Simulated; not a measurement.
# Au2Ta, a composed functional: a self-consistent calculation at fixed positions

Program: an electronic-structure code (development build), plane waves with its own PAW datasets. The cell is a known structure type with other elements put in, then strained and with its atoms displaced. It was generated, and needn't be a real material.

## Input

Lengths are in Å, energies in eV and positions fractional. Keys for the starting density, mixing and convergence are left out.

```yaml
crystal:
  lattice:
    - [-0.00327, 0.006648, 4.078115]
    - [2.896222, -0.021056, -0.002318]
    - [1.417952, 4.345782, -2.0331]
  atoms:
    - { symbol: Au, position: [0.423545, 0.636134, 0.704799] }
    - { symbol: Au, position: [0.686881, 0.167806, 0.369451] }
    - { symbol: Ta, position: [0.066799, 0.984959, 0.029764] }
kpoints:
  mp_grid: { grid: [5, 6, 4], shift: [0.5, 0.5, 0.5] }
magnetization:
  spin_polarized: false
scf:
  occupations: { method: fermi_dirac, width: 0.0169 }
  lower_state_search: "off"
hamiltonian:
  pseudopotentials: { kind: paw }
  xc: { exchange: r2scan, correlation: pbesol }
basis:
  ecutwfc: 500
```

## Result

- Free energy: -36310.6692 eV per cell, -12103.5564 eV per atom (its zero depends on the PAW datasets)
- Energy extrapolated to zero smearing: -36310.6677 eV per cell
- Valence electrons: 51
- k-points at the start of the run: 60
- Spin: not polarised

Electrons near each atom are the smooth valence density's integral over a sphere (radii in Å: Au 1.40, Ta 1.40). The spheres may overlap, only waves up to 11 Å⁻¹ are summed, and the values aren't ionic charges.

| Atom | Electrons |
|---|---|
| Au 1 | 18.14 |
| Au 2 | 18.16 |
| Ta 3 | 11.17 |

Long-wave Fourier components of the smooth valence density, as its integral over the cell times exp(-iG·r), in electrons:

| h k l | d, Å | Re | Im |
|---|---|---|---|
| 0 0 1 | 4.359 | -5.35 | 1.71 |
| 1 0 0 | 3.699 | -10.0 | 2.99 |
| 1 0 -1 | 3.689 | -0.43 | -0.92 |
| 0 1 0 | 2.760 | 3.97 | -0.72 |
| 0 1 1 | 2.736 | -10.6 | -7.11 |
| 1 0 1 | 2.370 | 18.7 | -12.4 |
| 1 0 -2 | 2.363 | 22.4 | 1.91 |
| 1 -1 -1 | 2.363 | 17.5 | -13.3 |
| 1 1 0 | 2.359 | 18.1 | 2.39 |
| 0 0 2 | 2.180 | -3.56 | 2.23 |
| 1 -1 0 | 2.090 | -2.52 | 6.42 |
| 1 1 -1 | 2.084 | -8.46 | -7.20 |
| 0 1 -1 | 2.067 | 12.5 | 11.2 |
| 1 1 1 | 2.066 | 5.04 | -1.70 |

This state isn't known to be the ground state.
